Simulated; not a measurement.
# S4Sn4, r2SCAN: a self-consistent calculation at fixed positions

Program: an electronic-structure code (development build), plane waves with its own PAW datasets. The cell matches entry 8104281 of the Crystallography Open Database, at 0.997 times its volume per atom.

## Input

Lengths are in Å, energies in eV and positions fractional. Keys for the starting density, mixing and convergence are left out.

```yaml
crystal:
  lattice:
    - [11.18798408, 0.0, 0.0]
    - [0.0, 3.98272255, 0.0]
    - [0.0, 0.0, 4.32935027]
  atoms:
    - { symbol: S, position: [0.8508, 0.25, 0.4793] }
    - { symbol: S, position: [0.6492, 0.75, 0.9793] }
    - { symbol: S, position: [0.3508, 0.25, 0.0207] }
    - { symbol: S, position: [0.1492, 0.75, 0.5207] }
    - { symbol: Sn, position: [0.1194, 0.25, 0.1198] }
    - { symbol: Sn, position: [0.3806, 0.75, 0.6198] }
    - { symbol: Sn, position: [0.6194, 0.25, 0.3802] }
    - { symbol: Sn, position: [0.8806, 0.75, 0.8802] }
kpoints:
  mp_grid: { grid: [2, 5, 4], shift: [0.5, 0.5, 0.0] }
magnetization:
  spin_polarized: false
scf:
  occupations: { method: fermi_dirac, width: 0.0126 }
  lower_state_search: "off"
hamiltonian:
  pseudopotentials: { kind: paw }
  xc: r2scan
basis:
  ecutwfc: 500
```

## Result

- Free energy: -27781.6780 eV per cell, -3472.7097 eV per atom (its zero depends on the PAW datasets)
- Energy extrapolated to zero smearing: -27781.6780 eV per cell
- Valence electrons: 80
- k-points at the start of the run: 9
- Spin: not polarised

Electrons near each atom are the smooth valence density's integral over a sphere (radii in Å: S 1.32, Sn 1.40). The spheres may overlap, only waves up to 11 Å⁻¹ are summed, and the values aren't ionic charges.

| Atom | Electrons |
|---|---|
| S 1 | 5.33 |
| S 2 | 5.33 |
| S 3 | 5.33 |
| S 4 | 5.33 |
| Sn 5 | 12.08 |
| Sn 6 | 12.08 |
| Sn 7 | 12.08 |
| Sn 8 | 12.08 |

Long-wave Fourier components of the smooth valence density, as its integral over the cell times exp(-iG·r), in electrons:

| h k l | d, Å | Re | Im |
|---|---|---|---|
| 2 0 0 | 5.594 | -2.30 | 0.00 |
| 1 0 1 | 4.038 | 12.4 | 0.00 |
| 1 0 -1 | 4.038 | 12.4 | 0.00 |
| 2 0 1 | 3.424 | -22.8 | 0.00 |
| 2 0 -1 | 3.424 | 22.8 | 0.00 |
| 2 1 0 | 3.244 | -23.0 | 0.00 |
| 2 -1 0 | 3.244 | 23.0 | 0.00 |
| 0 1 1 | 2.931 | -22.9 | 0.00 |
| 0 1 -1 | 2.931 | 22.9 | 0.00 |
| 1 1 1 | 2.835 | -23.1 | 0.00 |
| 1 1 -1 | 2.835 | -23.1 | 0.00 |
| 1 -1 1 | 2.835 | 23.1 | 0.00 |
| 1 -1 -1 | 2.835 | 23.1 | 0.00 |
| 3 0 1 | 2.826 | -5.01 | 0.00 |

This state isn't known to be the ground state.
